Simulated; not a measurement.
# NiSbHo, PBE: a self-consistent calculation at fixed positions

Program: an electronic-structure code (development build), plane waves with its own PAW datasets. The cell matches entry 1538984 of the Crystallography Open Database, at 0.998 times its volume per atom.

## Input

Lengths are in Å, energies in eV and positions fractional. Keys for the starting density, mixing and convergence are left out.

```yaml
crystal:
  lattice:
    - [0.0, 3.128672, 3.128672]
    - [3.128672, 0.0, 3.128672]
    - [3.128672, 3.128672, 0.0]
  atoms:
    - { symbol: Ni, position: [0.25, 0.25, 0.25] }
    - { symbol: Sb, position: [0.0, 0.0, 0.0] }
    - { symbol: Ho, position: [0.5, 0.5, 0.5] }
kpoints:
  mp_grid: { grid: [5, 5, 5], shift: [0.0, 0.0, 0.0] }
magnetization:
  spin_polarized: false
scf:
  occupations: { method: fermi_dirac }
  lower_state_search: "off"
hamiltonian:
  pseudopotentials: { kind: paw }
  xc: pbe
basis:
  ecutwfc: 420
```

## Result

- Free energy: -23643.3360 eV per cell, -7881.1120 eV per atom (its zero depends on the PAW datasets)
- Energy extrapolated to zero smearing: -23642.9767 eV per cell
- Valence electrons: 54
- k-points at the start of the run: 10
- Spin: not polarised

Electrons near each atom are the smooth valence density's integral over a sphere (radii in Å: Ni 1.38, Sb 1.40, Ho 1.40). The spheres may overlap, only waves up to 11 Å⁻¹ are summed, and the values aren't ionic charges.

| Atom | Electrons |
|---|---|
| Ni 1 | 17.85 |
| Sb 2 | 13.32 |
| Ho 3 | 19.14 |

Long-wave Fourier components of the smooth valence density, as its integral over the cell times exp(-iG·r), in electrons:

| h k l | d, Å | Re | Im |
|---|---|---|---|
| 0 0 1 | 3.613 | -4.98 | -14.8 |
| 0 1 0 | 3.613 | -4.98 | -14.8 |
| 1 0 0 | 3.613 | -4.98 | -14.8 |
| 1 1 1 | 3.613 | -4.98 | 14.8 |
| 0 1 1 | 3.129 | 9.24 | 0.00 |
| 1 0 1 | 3.129 | 9.24 | 0.00 |
| 1 1 0 | 3.129 | 9.24 | 0.00 |
| 0 1 -1 | 2.212 | 28.4 | 0.00 |
| 1 0 -1 | 2.212 | 28.4 | 0.00 |
| 1 1 2 | 2.212 | 28.4 | 0.00 |
| 1 2 1 | 2.212 | 28.4 | 0.00 |
| 1 -1 0 | 2.212 | 28.4 | 0.00 |
| 2 1 1 | 2.212 | 28.4 | 0.00 |
| 0 1 2 | 1.887 | -3.31 | 9.89 |

This state isn't known to be the ground state.
